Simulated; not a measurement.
# SmO, r2SCAN +U: a self-consistent calculation at fixed positions

Program: an electronic-structure code (development build), plane waves with its own PAW datasets. The cell is a known structure type with other elements put in, at an estimated volume. It was generated, and needn't be a real material.

## Input

Lengths are in Å, energies in eV and positions fractional. Keys for the starting density, mixing and convergence are left out.

```yaml
crystal:
  lattice:
    - [0.0, 2.61257111, 2.61257111]
    - [2.61257111, 0.0, 2.61257111]
    - [2.61257111, 2.61257111, 0.0]
  atoms:
    - { symbol: Sm, position: [0.0, 0.0, 0.0], spin: 6.0 }
    - { symbol: O, position: [0.5, 0.5, 0.5] }
kpoints:
  mp_grid: { grid: [6, 6, 6], shift: [0.0, 0.0, 0.0] }
magnetization:
  spin_polarized: true
scf:
  occupations: { method: gaussian, width: 0.0119 }
hamiltonian:
  pseudopotentials: { kind: paw }
  xc: r2scan
  hubbard:
    projectors: all-electron-ortho-atomic
    sites: [{ species: Sm, l: f, u_eff: 6.42 }]
basis:
  ecutwfc: 500
```

## Result

- Free energy: -8829.6421 eV per cell, -4414.8211 eV per atom (its zero depends on the PAW datasets)
- Energy extrapolated to zero smearing: -8829.6421 eV per cell
- Valence electrons: 22
- k-points at the start of the run: 112 (the crystal's symmetry wasn't imposed)
- Spin: collinear
- Total spin moment of the cell: about 6.0 μB

Electrons near each atom are the smooth valence density's integral over a sphere (radii in Å: Sm 1.40, O 0.95). The spheres may overlap, only waves up to 11 Å⁻¹ are summed, and the values aren't ionic charges. The spin moments are the program's own, from other spheres that don't overlap.

| Atom | Electrons | Spin moment, μB |
|---|---|---|
| Sm 1 | 13.87 | 5.81 |
| O 2 | 5.64 | -0.08 |

Eigenvalues of the Hubbard occupation matrices (spin up; spin down):

- Sm 1 4f: 0.00 0.98 0.99 0.99 0.99 0.99 0.99; 0.00 0.00 0.00 0.00 0.00 0.00 0.00

Long-wave Fourier components of the smooth valence density, as its integral over the cell times exp(-iG·r), in electrons:

| h k l | d, Å | Re | Im |
|---|---|---|---|
| 0 0 1 | 3.017 | 4.35 | 0.00 |
| 0 1 0 | 3.017 | 4.34 | 0.00 |
| 1 0 0 | 3.017 | 4.35 | 0.00 |
| 1 1 1 | 3.017 | 4.35 | 0.00 |
| 0 1 1 | 2.613 | 11.9 | 0.00 |
| 1 0 1 | 2.613 | 11.9 | 0.00 |
| 1 1 0 | 2.613 | 11.9 | 0.00 |
| 0 1 -1 | 1.847 | 7.18 | 0.00 |
| 1 0 -1 | 1.847 | 7.16 | 0.00 |
| 1 1 2 | 1.847 | 7.16 | 0.00 |
| 1 2 1 | 1.847 | 7.18 | 0.00 |
| 1 -1 0 | 1.847 | 7.18 | 0.00 |
| 2 1 1 | 1.847 | 7.16 | 0.00 |
| 0 1 2 | 1.575 | 1.20 | 0.00 |

This state isn't known to be the ground state. An open f shell has many self-consistent states, and a run often ends in a higher one.
